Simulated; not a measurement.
# B8Os6Sc2, a composed functional: a self-consistent calculation at fixed positions

Program: an electronic-structure code (development build), plane waves with its own PAW datasets. The cell is strained, with displaced atoms. It was generated, and needn't be a real material.

## Input

Lengths are in Å, energies in eV and positions fractional. Keys for the starting density, mixing and convergence are left out.

```yaml
crystal:
  lattice:
    - [2.904112, 0.082491, 0.020884]
    - [1.287132, -5.990383, 0.007445]
    - [-0.069504, -0.004988, -9.860936]
  atoms:
    - { symbol: B, position: [0.637316, 0.669716, 0.761109] }
    - { symbol: B, position: [0.394408, 0.279557, 0.249992] }
    - { symbol: Os, position: [0.215891, 0.58981, 0.385824] }
    - { symbol: Os, position: [0.81331, 0.434698, 0.913125] }
    - { symbol: Os, position: [0.823418, 0.399653, 0.619286] }
    - { symbol: Os, position: [0.124198, 0.582811, 0.101375] }
    - { symbol: B, position: [0.283703, 0.284229, 0.771123] }
    - { symbol: B, position: [0.656023, 0.747983, 0.25723] }
    - { symbol: Sc, position: [0.452494, 0.966663, 0.011981] }
    - { symbol: Sc, position: [0.527344, 0.976022, 0.517778] }
    - { symbol: B, position: [0.115611, 0.682694, 0.866741] }
    - { symbol: B, position: [0.89845, 0.303079, 0.400438] }
    - { symbol: B, position: [0.840923, 0.291854, 0.115355] }
    - { symbol: B, position: [0.22912, 0.711383, 0.593922] }
    - { symbol: Os, position: [0.015665, 0.992888, 0.753144] }
    - { symbol: Os, position: [0.034179, 0.040463, 0.249434] }
kpoints:
  mp_grid: { grid: [6, 3, 2], shift: [0.0, 0.0, 0.5] }
magnetization:
  spin_polarized: false
scf:
  occupations: { method: fermi_dirac }
  lower_state_search: "off"
hamiltonian:
  pseudopotentials: { kind: paw }
  xc: { exchange: r2scan, correlation: pbe }
basis:
  ecutwfc: 500
```

## Result

- Free energy: -73908.7603 eV per cell, -4619.2975 eV per atom (its zero depends on the PAW datasets)
- Energy extrapolated to zero smearing: -73908.6995 eV per cell
- Valence electrons: 142
- k-points at the start of the run: 18
- Spin: not polarised

Electrons near each atom are the smooth valence density's integral over a sphere (radii in Å: B 1.15, Os 1.40, Sc 1.40). The spheres may overlap, only waves up to 11 Å⁻¹ are summed, and the values aren't ionic charges.

| Atom | Electrons |
|---|---|
| B 1 | 3.39 |
| B 2 | 3.47 |
| Os 3 | 15.31 |
| Os 4 | 15.81 |
| Os 5 | 15.25 |
| Os 6 | 15.45 |
| B 7 | 3.41 |
| B 8 | 3.22 |
| Sc 9 | 9.78 |
| Sc 10 | 9.90 |
| B 11 | 3.60 |
| B 12 | 3.10 |
| B 13 | 3.42 |
| B 14 | 3.07 |
| Os 15 | 15.24 |
| Os 16 | 15.65 |

Long-wave Fourier components of the smooth valence density, as its integral over the cell times exp(-iG·r), in electrons:

| h k l | d, Å | Re | Im |
|---|---|---|---|
| 0 0 1 | 9.860 | 2.79 | -0.29 |
| 0 1 0 | 6.024 | -7.07 | 0.80 |
| 0 1 1 | 5.142 | 4.02 | 1.12 |
| 0 1 -1 | 5.140 | -10.4 | 1.00 |
| 0 0 2 | 4.930 | -3.55 | -2.68 |
| 0 1 2 | 3.816 | -18.3 | 1.52 |
| 0 1 -2 | 3.815 | -12.5 | 8.12 |
| 0 0 3 | 3.287 | 5.07 | 0.57 |
| 0 2 0 | 3.012 | 37.4 | -0.24 |
| 0 1 3 | 2.886 | 8.60 | -0.59 |
| 0 1 -3 | 2.885 | -19.1 | -2.41 |
| 0 2 1 | 2.881 | -16.8 | 1.47 |
| 0 2 -1 | 2.881 | 24.9 | -2.29 |
| 1 0 0 | 2.856 | 20.9 | -2.60 |

This state isn't known to be the ground state.
